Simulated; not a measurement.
# NaAu2P2, a composed functional: a self-consistent calculation at fixed positions

Program: an electronic-structure code (development build), plane waves with its own PAW datasets. The cell is a known structure type with other elements put in, then strained and with its atoms displaced. It was generated, and needn't be a real material.

## Input

Lengths are in Å, energies in eV and positions fractional. Keys for the starting density, mixing and convergence are left out.

```yaml
crystal:
  lattice:
    - [-0.100676, 4.013001, 0.06833]
    - [3.734969, -0.100676, -0.10635]
    - [1.994935, 1.841934, -6.254202]
  atoms:
    - { symbol: Na, position: [0.955397, 0.035642, 0.997421] }
    - { symbol: Au, position: [0.761936, 0.25708, 0.506879] }
    - { symbol: Au, position: [0.24191, 0.705698, 0.513966] }
    - { symbol: P, position: [0.38884, 0.386399, 0.274469] }
    - { symbol: P, position: [0.622718, 0.620789, 0.740256] }
kpoints:
  mp_grid: { grid: [3, 4, 2], shift: [0, 0, 0] }
magnetization:
  spin_polarized: false
scf:
  occupations: { method: fermi_dirac }
hamiltonian:
  pseudopotentials: { kind: paw }
  xc:
    exchange: pbe
    correlation: pbe
    exx: { coeff: 0.291, omega: 0.116 }
basis:
  ecutwfc: 420
```

## Result

The hybrid ran on the mesh above. Its free energy and density were then corrected to a 5×5×3 mesh, by adding the change that a PBE run showed between the two meshes.

- Free energy: -29302.6354 eV per cell, -5860.5271 eV per atom (its zero depends on the PAW datasets)
- Valence electrons: 57
- k-points at the start of the run: 14
- Spin: not polarised

Electrons near each atom are the smooth valence density's integral over a sphere (radii in Å: Na 1.40, Au 1.40, P 1.39). The spheres may overlap, only waves up to 11 Å⁻¹ are summed, and the values aren't ionic charges.

| Atom | Electrons |
|---|---|
| Na 1 | 8.22 |
| Au 2 | 18.35 |
| Au 3 | 18.36 |
| P 4 | 4.76 |
| P 5 | 4.80 |

Long-wave Fourier components of the smooth valence density, as its integral over the cell times exp(-iG·r), in electrons:

| h k l | d, Å | Re | Im |
|---|---|---|---|
| 0 0 1 | 6.225 | -26.2 | 2.37 |
| 1 0 0 | 3.852 | 4.72 | 2.14 |
| 1 0 1 | 3.778 | 2.68 | 2.47 |
| 0 1 1 | 3.626 | 7.79 | -1.09 |
| 0 1 0 | 3.517 | -0.91 | -2.00 |
| 0 0 2 | 3.112 | 26.9 | -2.58 |
| 1 0 -1 | 2.932 | 6.77 | 1.65 |
| 0 1 2 | 2.853 | 6.34 | -1.51 |
| 1 0 2 | 2.836 | 9.10 | 1.61 |
| 1 -1 0 | 2.800 | -13.1 | 5.91 |
| 0 1 -1 | 2.699 | 11.8 | -0.77 |
| 1 1 1 | 2.663 | -11.7 | -0.62 |
| 1 -1 -1 | 2.618 | 25.7 | 1.62 |
| 1 -1 1 | 2.494 | 23.9 | -0.68 |

This state isn't known to be the ground state.
